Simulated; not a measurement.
# O6La2Mo, PBE: a self-consistent calculation at fixed positions

Program: an electronic-structure code (development build), plane waves with its own PAW datasets. The cell is disordered. It was generated, and needn't be a real material.

## Input

Lengths are in Å, energies in eV and positions fractional. Keys for the starting density, mixing and convergence are left out.

```yaml
crystal:
  lattice:
    - [6.269332, 0.133787, -0.48887]
    - [-0.760991, 4.971689, -0.008296]
    - [-0.124644, -0.345046, 4.577999]
  atoms:
    - { symbol: O, position: [0.982454, 0.207373, 0.447685] }
    - { symbol: O, position: [0.944531, 0.952593, 0.175667] }
    - { symbol: O, position: [0.324636, 0.73102, 0.839232] }
    - { symbol: O, position: [0.389227, 0.126624, 0.456343] }
    - { symbol: O, position: [0.058412, 0.728711, 0.662207] }
    - { symbol: O, position: [0.876011, 0.682648, 0.926121] }
    - { symbol: La, position: [0.2314, 0.224358, 0.93697] }
    - { symbol: La, position: [0.594697, 0.722742, 0.333622] }
    - { symbol: Mo, position: [0.714497, 0.266037, 0.748999] }
kpoints:
  mp_grid: { grid: [3, 4, 4], shift: [0.0, 0.5, 0.5] }
magnetization:
  spin_polarized: false
scf:
  occupations: { method: fermi_dirac }
  lower_state_search: "off"
hamiltonian:
  pseudopotentials: { kind: paw }
  xc: pbe
basis:
  ecutwfc: 420
```

## Result

- Free energy: -20852.1593 eV per cell, -2316.9066 eV per atom (its zero depends on the PAW datasets)
- Energy extrapolated to zero smearing: -20851.9988 eV per cell
- Valence electrons: 72
- k-points at the start of the run: 24
- Spin: not polarised

Electrons near each atom are the smooth valence density's integral over a sphere (radii in Å: O 0.95, La 1.40, Mo 1.40). The spheres may overlap, only waves up to 11 Å⁻¹ are summed, and the values aren't ionic charges.

| Atom | Electrons |
|---|---|
| O 1 | 5.47 |
| O 2 | 5.49 |
| O 3 | 5.46 |
| O 4 | 5.53 |
| O 5 | 5.34 |
| O 6 | 5.46 |
| La 7 | 8.17 |
| La 8 | 8.14 |
| Mo 9 | 12.30 |

Long-wave Fourier components of the smooth valence density, as its integral over the cell times exp(-iG·r), in electrons:

| h k l | d, Å | Re | Im |
|---|---|---|---|
| 1 0 0 | 6.194 | 4.60 | 3.76 |
| 0 1 0 | 4.968 | 5.70 | -2.95 |
| 0 0 1 | 4.550 | -0.37 | 10.8 |
| 1 -1 0 | 4.167 | 1.54 | -5.36 |
| 1 0 -1 | 3.890 | 3.23 | -2.89 |
| 1 1 0 | 3.638 | 3.70 | -1.67 |
| 0 1 -1 | 3.510 | -6.83 | 12.5 |
| 1 0 1 | 3.478 | 3.29 | -0.59 |
| 0 1 1 | 3.219 | 0.13 | -1.31 |
| 2 0 0 | 3.097 | -0.35 | 4.99 |
| 1 -1 -1 | 3.082 | -3.76 | 14.8 |
| 1 -1 1 | 3.064 | 13.1 | -18.1 |
| 1 1 -1 | 3.044 | 5.15 | -3.98 |
| 2 -1 0 | 2.808 | 6.28 | -3.44 |

This state isn't known to be the ground state.
